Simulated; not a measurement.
# B3Ti6, r2SCAN0: a self-consistent calculation at fixed positions

Program: an electronic-structure code (development build), plane waves with its own PAW datasets. The cell is a known structure type with other elements put in, then strained and with its atoms displaced. It was generated, and needn't be a real material.

## Input

Lengths are in Å, energies in eV and positions fractional. Keys for the starting density, mixing and convergence are left out.

```yaml
crystal:
  lattice:
    - [3.150462, 5.438964, 0.000755]
    - [-3.153898, 5.440948, 0.000185]
    - [0.00028, 0.000266, 3.087333]
  atoms:
    - { symbol: B, position: [0.343049, 0.320708, 0.483029] }
    - { symbol: B, position: [0.680971, 0.651132, 0.498958] }
    - { symbol: Ti, position: [0.619041, 0.391999, 0.011903] }
    - { symbol: Ti, position: [0.413702, 0.992059, 0.001341] }
    - { symbol: Ti, position: [0.000765, 0.601208, 0.014107] }
    - { symbol: Ti, position: [0.237255, 0.76445, 0.514248] }
    - { symbol: Ti, position: [0.755647, 0.005564, 0.481722] }
    - { symbol: Ti, position: [0.003964, 0.247269, 0.491937] }
    - { symbol: B, position: [0.008447, 0.992778, 0.994798] }
kpoints:
  mp_grid: { grid: [2, 2, 4], shift: [0, 0, 0] }
magnetization:
  spin_polarized: false
scf:
  occupations: { method: fermi_dirac, width: 0.1118 }
hamiltonian:
  pseudopotentials: { kind: paw }
  xc: r2scan0
basis:
  ecutwfc: 500
```

## Result

The hybrid ran on the mesh above. Its free energy and density were then corrected to a 4×4×6 mesh, by adding the change that an r2SCAN run showed between the two meshes.

- Free energy: -15489.6558 eV per cell, -1721.0729 eV per atom (its zero depends on the PAW datasets)
- Valence electrons: 81
- k-points at the start of the run: 12
- Spin: not polarised

Electrons near each atom are the smooth valence density's integral over a sphere (radii in Å: B 1.15, Ti 1.40). The spheres may overlap, only waves up to 11 Å⁻¹ are summed, and the values aren't ionic charges.

| Atom | Electrons |
|---|---|
| B 1 | 2.78 |
| B 2 | 2.84 |
| Ti 3 | 11.18 |
| Ti 4 | 11.14 |
| Ti 5 | 11.16 |
| Ti 6 | 11.52 |
| Ti 7 | 11.56 |
| Ti 8 | 11.54 |
| B 9 | 3.39 |

Long-wave Fourier components of the smooth valence density, as its integral over the cell times exp(-iG·r), in electrons:

| h k l | d, Å | Re | Im |
|---|---|---|---|
| 0 1 0 | 5.456 | 5.34 | -0.34 |
| 1 0 0 | 5.453 | 5.47 | 1.45 |
| 1 1 0 | 5.440 | 4.39 | -0.49 |
| 1 -1 0 | 3.152 | -14.2 | -2.42 |
| 1 2 0 | 3.144 | -11.4 | -0.73 |
| 2 1 0 | 3.143 | -10.6 | 2.34 |
| 0 0 1 | 3.087 | -1.51 | -1.98 |
| 0 2 0 | 2.728 | 3.55 | 1.26 |
| 2 0 0 | 2.727 | 3.70 | -1.70 |
| 2 2 0 | 2.720 | 4.46 | -0.29 |
| 0 1 -1 | 2.687 | -7.69 | 0.33 |
| 1 0 1 | 2.687 | -7.40 | 0.67 |
| 0 1 1 | 2.687 | -9.73 | 0.76 |
| 1 0 -1 | 2.686 | -10.5 | 1.39 |

This state isn't known to be the ground state.
